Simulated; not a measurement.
# Ni2YIn4, HSE06: a self-consistent calculation at fixed positions

Program: an electronic-structure code (development build), plane waves with its own PAW datasets. The cell is a crystal's, with a point defect. It was generated, and needn't be a real material.

## Input

Lengths are in Å, energies in eV and positions fractional. Keys for the starting density, mixing and convergence are left out.

```yaml
crystal:
  lattice:
    - [4.215108, 0.030389, 0.067282]
    - [2.070864, -5.46938, 0.126066]
    - [-0.113821, 0.129501, -7.237452]
  atoms:
    - { symbol: Ni, position: [0.784173, 0.409505, 0.770371] }
    - { symbol: Ni, position: [0.175751, 0.525504, 0.207482] }
    - { symbol: "Y", position: [0.914442, 0.162984, 0.260282] }
    - { symbol: In, position: [0.456345, 0.244254, 0.979771] }
    - { symbol: In, position: [0.63741, 0.721472, 0.435308] }
    - { symbol: In, position: [0.60259, 0.740358, 0.0372] }
    - { symbol: In, position: [0.412886, 0.284378, 0.559682] }
kpoints:
  mp_grid: { grid: [3, 2, 2], shift: [0, 0, 0] }
magnetization:
  spin_polarized: false
scf:
  occupations: { method: cold, width: 0.067 }
hamiltonian:
  pseudopotentials: { kind: paw }
  xc: hse06
basis:
  ecutwfc: 420
```

## Result

The hybrid ran on the mesh above. Its free energy and density were then corrected to a 5×4×3 mesh, by adding the change that a PBE run showed between the two meshes.

- Free energy: -37932.8028 eV per cell, -5418.9718 eV per atom (its zero depends on the PAW datasets)
- Valence electrons: 99
- k-points at the start of the run: 8
- Spin: not polarised

Electrons near each atom are the smooth valence density's integral over a sphere (radii in Å: Ni 1.38, Y 1.40, In 1.40). The spheres may overlap, only waves up to 11 Å⁻¹ are summed, and the values aren't ionic charges.

| Atom | Electrons |
|---|---|
| Ni 1 | 17.56 |
| Ni 2 | 17.79 |
| Y 3 | 8.88 |
| In 4 | 11.74 |
| In 5 | 11.42 |
| In 6 | 11.51 |
| In 7 | 11.53 |

Long-wave Fourier components of the smooth valence density, as its integral over the cell times exp(-iG·r), in electrons:

| h k l | d, Å | Re | Im |
|---|---|---|---|
| 0 0 1 | 7.231 | 7.47 | -10.4 |
| 0 1 0 | 5.482 | -30.3 | -13.4 |
| 0 1 -1 | 4.444 | -18.0 | 1.69 |
| 0 1 1 | 4.296 | 12.5 | -1.94 |
| 1 0 0 | 3.952 | -14.3 | 9.97 |
| 1 1 0 | 3.913 | -10.0 | -0.14 |
| 0 0 2 | 3.616 | -4.84 | -4.35 |
| 1 1 -1 | 3.504 | -16.5 | -4.13 |
| 1 0 -1 | 3.494 | 16.9 | 7.40 |
| 1 0 1 | 3.443 | -19.0 | -9.16 |
| 1 1 1 | 3.382 | 15.5 | 7.84 |
| 0 1 -2 | 3.068 | 19.7 | 4.15 |
| 0 1 2 | 2.971 | 16.2 | 13.4 |
| 1 -1 0 | 2.781 | 0.11 | 2.88 |

This state isn't known to be the ground state.
